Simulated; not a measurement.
# Cu2Li4, PBEsol with spin-orbit coupling: a self-consistent calculation at fixed positions

Program: an electronic-structure code (development build), plane waves with its own PAW datasets. The cell is a known structure type with other elements put in, then strained and with its atoms displaced. It was generated, and needn't be a real material.

## Input

Lengths are in Å, energies in eV and positions fractional. Keys for the starting density, mixing and convergence are left out.

```yaml
crystal:
  lattice:
    - [4.903852, 0.037415, -0.015483]
    - [0.042191, 5.52172, -0.05984]
    - [-0.008355, -0.028636, 2.652038]
  atoms:
    - { symbol: Cu, position: [0.018373, 0.025766, 0.991242], spin: 1, spin_axis: [-0.00315, -0.0108, 0.99994] }
    - { symbol: Cu, position: [0.510495, 0.485149, 0.516556], spin: 1, spin_axis: [-0.00315, -0.0108, 0.99994] }
    - { symbol: Li, position: [0.17132, 0.365268, 0.049613] }
    - { symbol: Li, position: [0.829642, 0.642271, 0.994562] }
    - { symbol: Li, position: [0.702612, 0.128357, 0.513009] }
    - { symbol: Li, position: [0.327793, 0.874086, 0.46635] }
kpoints:
  mp_grid: { grid: [4, 3, 7], shift: [0.0, 0.0, 0.5] }
magnetization:
  noncollinear: true
  spin_orbit: true
scf:
  occupations: { method: fermi_dirac, width: 0.1499 }
hamiltonian:
  pseudopotentials: { kind: paw_fr }
  xc: pbesol
basis:
  ecutwfc: 420
```

## Result

- Free energy: -13987.6255 eV per cell, -2331.2709 eV per atom (its zero depends on the PAW datasets)
- Energy extrapolated to zero smearing: -13987.5619 eV per cell
- Valence electrons: 50
- k-points at the start of the run: 84
- Spin: spinor wavefunctions, with every site's spin moment under 0.01 μB

Electrons near each atom are the smooth valence density's integral over a sphere (radii in Å: Cu 1.40, Li 1.40). The spheres may overlap, only waves up to 11 Å⁻¹ are summed, and the values aren't ionic charges.

| Atom | Electrons |
|---|---|
| Cu 1 | 18.70 |
| Cu 2 | 18.59 |
| Li 3 | 3.46 |
| Li 4 | 3.13 |
| Li 5 | 3.52 |
| Li 6 | 3.24 |

Long-wave Fourier components of the smooth valence density, as its integral over the cell times exp(-iG·r), in electrons:

| h k l | d, Å | Re | Im |
|---|---|---|---|
| 0 1 0 | 5.520 | 0.12 | -4.40 |
| 1 0 0 | 4.903 | 0.39 | -0.67 |
| 1 1 0 | 3.694 | 28.6 | -3.97 |
| 1 -1 0 | 3.639 | 29.0 | -1.38 |
| 0 2 0 | 2.760 | 26.2 | -1.84 |
| 0 0 1 | 2.651 | 0.01 | 1.47 |
| 2 0 0 | 2.452 | 21.5 | -4.23 |
| 1 2 0 | 2.421 | 4.41 | -7.51 |
| 0 1 -1 | 2.410 | 21.0 | -0.25 |
| 1 -2 0 | 2.390 | -5.84 | 5.95 |
| 0 1 1 | 2.370 | 21.1 | -1.21 |
| 1 0 -1 | 2.338 | 28.7 | -1.65 |
| 1 0 1 | 2.326 | 26.7 | -3.05 |
| 2 1 0 | 2.253 | -4.91 | -3.61 |

This state isn't known to be the ground state.
